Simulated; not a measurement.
# Ru2SmSi2, a composed functional: a self-consistent calculation at fixed positions

Program: an electronic-structure code (development build), plane waves with its own PAW datasets. The cell is a known structure type with other elements put in, at an estimated volume. It was generated, and needn't be a real material.

## Input

Lengths are in Å, energies in eV and positions fractional. Keys for the starting density, mixing and convergence are left out.

```yaml
crystal:
  lattice:
    - [0.0, 4.191088, 0.0]
    - [4.191088, 0.0, 0.0]
    - [2.095544, 2.095544, -4.82671]
  atoms:
    - { symbol: Ru, position: [0.75, 0.25, 0.5] }
    - { symbol: Ru, position: [0.25, 0.75, 0.5] }
    - { symbol: Sm, position: [0.0, 0.0, 0.0] }
    - { symbol: Si, position: [0.371, 0.371, 0.258] }
    - { symbol: Si, position: [0.629, 0.629, 0.742] }
kpoints:
  mp_grid: { grid: [3, 3, 2], shift: [0, 0, 0] }
magnetization:
  spin_polarized: false
scf:
  occupations: { method: fermi_dirac }
hamiltonian:
  pseudopotentials: { kind: paw }
  xc: { preset: r2scan0, exx: 0.112 }
basis:
  ecutwfc: 500
```

## Result

The hybrid ran on the mesh above. Its free energy and density were then corrected to a 5×5×4 mesh, by adding the change that an r2SCAN run showed between the two meshes.

- Free energy: -21314.0833 eV per cell, -4262.8167 eV per atom (its zero depends on the PAW datasets)
- Valence electrons: 56
- Spin: not polarised

Electrons near each atom are the smooth valence density's integral over a sphere (radii in Å: Ru 1.40, Sm 1.40, Si 1.40). The spheres may overlap, only waves up to 11 Å⁻¹ are summed, and the values aren't ionic charges.

| Atom | Electrons |
|---|---|
| Ru 1 | 15.46 |
| Ru 2 | 15.46 |
| Sm 3 | 13.70 |
| Si 4 | 3.92 |
| Si 5 | 3.92 |

Long-wave Fourier components of the smooth valence density, as its integral over the cell times exp(-iG·r), in electrons:

| h k l | d, Å | Re | Im |
|---|---|---|---|
| 0 0 1 | 4.827 | -14.3 | 0.00 |
| 0 1 0 | 3.844 | 8.09 | 0.00 |
| 0 1 1 | 3.844 | 8.10 | 0.00 |
| 1 0 0 | 3.844 | 8.10 | 0.00 |
| 1 0 1 | 3.844 | 8.11 | 0.00 |
| 1 1 1 | 2.963 | -8.49 | 0.00 |
| 1 -1 0 | 2.963 | -8.50 | 0.00 |
| 0 1 2 | 2.552 | 8.23 | 0.00 |
| 0 1 -1 | 2.552 | 8.21 | 0.00 |
| 1 0 2 | 2.552 | 8.21 | 0.00 |
| 1 0 -1 | 2.552 | 8.21 | 0.00 |
| 1 1 0 | 2.526 | 23.2 | 0.00 |
| 1 1 2 | 2.526 | 23.2 | 0.00 |
| 1 -1 1 | 2.526 | 23.2 | 0.00 |

This state isn't known to be the ground state.
